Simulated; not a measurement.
# Lu2Pb4, r2SCAN: a self-consistent calculation at fixed positions

Program: an electronic-structure code (development build), plane waves with its own PAW datasets. The cell is strained, with displaced atoms. It was generated, and needn't be a real material.

## Input

Lengths are in Å, energies in eV and positions fractional. Keys for the starting density, mixing and convergence are left out.

```yaml
crystal:
  lattice:
    - [-0.109523, 7.315386, 0.140136]
    - [3.762471, -0.054761, 0.107656]
    - [1.663297, 1.677441, -6.51928]
  atoms:
    - { symbol: Lu, position: [0.01738, 0.006903, 0.003223] }
    - { symbol: Lu, position: [0.455857, 0.95541, 0.995508] }
    - { symbol: Pb, position: [0.191904, 0.325148, 0.352522] }
    - { symbol: Pb, position: [0.65288, 0.342904, 0.338512] }
    - { symbol: Pb, position: [0.303746, 0.770002, 0.622431] }
    - { symbol: Pb, position: [0.811697, 0.783702, 0.736871] }
kpoints:
  mp_grid: { grid: [3, 5, 3], shift: [0.5, 0.5, 0.0] }
magnetization:
  spin_polarized: false
scf:
  occupations: { method: fermi_dirac, width: 0.0125 }
  lower_state_search: "off"
hamiltonian:
  pseudopotentials: { kind: paw }
  xc: r2scan
basis:
  ecutwfc: 500
```

## Result

- Free energy: -77170.3019 eV per cell, -12861.7170 eV per atom (its zero depends on the PAW datasets)
- Energy extrapolated to zero smearing: -77170.3000 eV per cell
- Valence electrons: 106
- k-points at the start of the run: 23
- Spin: not polarised

Electrons near each atom are the smooth valence density's integral over a sphere (radii in Å: Lu 1.40, Pb 1.40). The spheres may overlap, only waves up to 11 Å⁻¹ are summed, and the values aren't ionic charges.

| Atom | Electrons |
|---|---|
| Lu 1 | 22.77 |
| Lu 2 | 22.77 |
| Pb 3 | 12.15 |
| Pb 4 | 11.98 |
| Pb 5 | 12.14 |
| Pb 6 | 12.10 |

Long-wave Fourier components of the smooth valence density, as its integral over the cell times exp(-iG·r), in electrons:

| h k l | d, Å | Re | Im |
|---|---|---|---|
| 1 0 0 | 7.116 | -1.34 | -10.4 |
| 0 0 1 | 6.596 | 22.0 | 0.72 |
| 1 0 1 | 5.516 | 0.53 | 2.86 |
| 1 0 -1 | 4.360 | 6.78 | -3.00 |
| 0 1 0 | 3.670 | 31.1 | 6.70 |
| 0 1 1 | 3.559 | 13.3 | 16.1 |
| 2 0 0 | 3.558 | 11.3 | 3.31 |
| 2 0 1 | 3.487 | 22.8 | 6.03 |
| 1 -1 0 | 3.371 | 2.58 | -2.41 |
| 0 0 2 | 3.298 | 22.3 | 6.03 |
| 1 0 2 | 3.298 | -6.27 | -16.3 |
| 1 1 1 | 3.247 | -2.53 | -13.4 |
| 1 1 0 | 3.162 | 3.03 | -10.1 |
| 1 -1 -1 | 3.123 | 4.51 | -1.62 |

This state isn't known to be the ground state.
